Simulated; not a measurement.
# NaScO2, PBE: a self-consistent calculation at fixed positions

Program: an electronic-structure code (development build), plane waves with its own PAW datasets. The cell matches entry 1537430 of the Crystallography Open Database, at 0.997 times its volume per atom.

## Input

Lengths are in Å, energies in eV and positions fractional. Keys for the starting density, mixing and convergence are left out.

```yaml
crystal:
  lattice:
    - [3.163118, 0.0, 0.0]
    - [-1.581559, 2.739344, 0.0]
    - [0.0, -1.826226, 5.418393]
  atoms:
    - { symbol: Na, position: [0.5, 0.0, 0.5] }
    - { symbol: Sc, position: [0.0, 0.0, 0.0] }
    - { symbol: O, position: [0.262, 0.524, 0.786] }
    - { symbol: O, position: [0.738, 0.476, 0.214] }
kpoints:
  mp_grid: { grid: [7, 7, 4], shift: [0.0, 0.5, 0.5] }
magnetization:
  spin_polarized: false
scf:
  occupations: { method: gaussian, width: 0.197 }
  lower_state_search: "off"
hamiltonian:
  pseudopotentials: { kind: paw }
  xc: pbe
basis:
  ecutwfc: 420
```

## Result

- Free energy: -4763.4800 eV per cell, -1190.8700 eV per atom (its zero depends on the PAW datasets)
- Energy extrapolated to zero smearing: -4763.4800 eV per cell
- Valence electrons: 32
- k-points at the start of the run: 56
- Spin: not polarised

Electrons near each atom are the smooth valence density's integral over a sphere (radii in Å: Na 1.40, Sc 1.40, O 0.95). The spheres may overlap, only waves up to 11 Å⁻¹ are summed, and the values aren't ionic charges.

| Atom | Electrons |
|---|---|
| Na 1 | 8.50 |
| Sc 2 | 9.95 |
| O 3 | 5.70 |
| O 4 | 5.70 |

Long-wave Fourier components of the smooth valence density, as its integral over the cell times exp(-iG·r), in electrons:

| h k l | d, Å | Re | Im |
|---|---|---|---|
| 0 0 1 | 5.418 | 3.43 | 0.00 |
| 0 0 2 | 2.709 | 4.55 | 0.00 |
| 0 1 -1 | 2.701 | -1.30 | 0.00 |
| 1 0 0 | 2.701 | -1.30 | 0.00 |
| 1 -1 0 | 2.701 | -1.30 | 0.00 |
| 0 1 0 | 2.596 | 3.70 | 0.00 |
| 1 0 -1 | 2.596 | 3.70 | 0.00 |
| 1 -1 1 | 2.596 | 3.70 | 0.00 |
| 0 1 -2 | 2.272 | 17.5 | 0.00 |
| 1 0 1 | 2.272 | 17.5 | 0.00 |
| 1 -1 -1 | 2.272 | 17.5 | 0.00 |
| 0 1 1 | 2.095 | -3.55 | 0.00 |
| 1 0 -2 | 2.095 | -3.55 | 0.00 |
| 1 -1 2 | 2.095 | -3.55 | 0.00 |

This state isn't known to be the ground state.
